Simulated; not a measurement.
# Ga4B4, a composed functional: a self-consistent calculation at fixed positions

Program: an electronic-structure code (development build), plane waves with its own PAW datasets. The cell is a known structure type with other elements put in, at an estimated volume. It was generated, and needn't be a real material.

## Input

Lengths are in Å, energies in eV and positions fractional. Keys for the starting density, mixing and convergence are left out.

```yaml
crystal:
  lattice:
    - [4.636455, 0.0, 0.0]
    - [0.050173, 4.636183, 0.0]
    - [0.050173, 0.049628, 4.635918]
  atoms:
    - { symbol: Ga, position: [0.0, 0.0, 0.0] }
    - { symbol: Ga, position: [0.5, 0.5, 0.0] }
    - { symbol: Ga, position: [0.0, 0.5, 0.5] }
    - { symbol: Ga, position: [0.5, 0.0, 0.5] }
    - { symbol: B, position: [0.5, 0.5, 0.5] }
    - { symbol: B, position: [0.0, 0.0, 0.5] }
    - { symbol: B, position: [0.5, 0.0, 0.0] }
    - { symbol: B, position: [0.0, 0.5, 0.0] }
kpoints:
  mp_grid: { grid: [2, 2, 2], shift: [0, 0, 0] }
magnetization:
  spin_polarized: false
scf:
  occupations: { method: fermi_dirac }
hamiltonian:
  pseudopotentials: { kind: paw }
  xc:
    exchange: pbe
    correlation: pbe
    exx: { coeff: 0.472, omega: 0.177 }
basis:
  ecutwfc: 420
```

## Result

The hybrid ran on the mesh above. Its free energy and density were then corrected to a 4×4×4 mesh, by adding the change that a PBE run showed between the two meshes.

- Free energy: -15751.9723 eV per cell, -1968.9965 eV per atom (its zero depends on the PAW datasets)
- Valence electrons: 64
- k-points at the start of the run: 4
- Spin: not polarised

Electrons near each atom are the smooth valence density's integral over a sphere (radii in Å: Ga 1.40, B 1.15). The spheres may overlap, only waves up to 11 Å⁻¹ are summed, and the values aren't ionic charges.

| Atom | Electrons |
|---|---|
| Ga 1 | 12.14 |
| Ga 2 | 12.14 |
| Ga 3 | 12.14 |
| Ga 4 | 12.14 |
| B 5 | 2.63 |
| B 6 | 2.63 |
| B 7 | 2.63 |
| B 8 | 2.63 |

Long-wave Fourier components of the smooth valence density, as its integral over the cell times exp(-iG·r), in electrons:

| h k l | d, Å | Re | Im |
|---|---|---|---|
| 1 1 1 | 2.706 | 29.9 | 0.00 |
| 1 1 -1 | 2.667 | 29.7 | 0.00 |
| 1 -1 1 | 2.667 | 29.7 | 0.00 |
| 1 -1 -1 | 2.667 | 29.7 | 0.00 |
| 0 2 0 | 2.318 | 33.6 | 0.00 |
| 2 0 0 | 2.318 | 33.6 | 0.00 |
| 0 0 2 | 2.318 | 33.6 | 0.00 |
| 2 2 0 | 1.648 | 24.1 | 0.00 |
| 0 2 2 | 1.648 | 24.1 | 0.00 |
| 2 0 2 | 1.648 | 24.1 | 0.00 |
| 0 2 -2 | 1.630 | 23.9 | 0.00 |
| 2 -2 0 | 1.630 | 23.9 | 0.00 |
| 2 0 -2 | 1.630 | 23.9 | 0.00 |

This state isn't known to be the ground state.
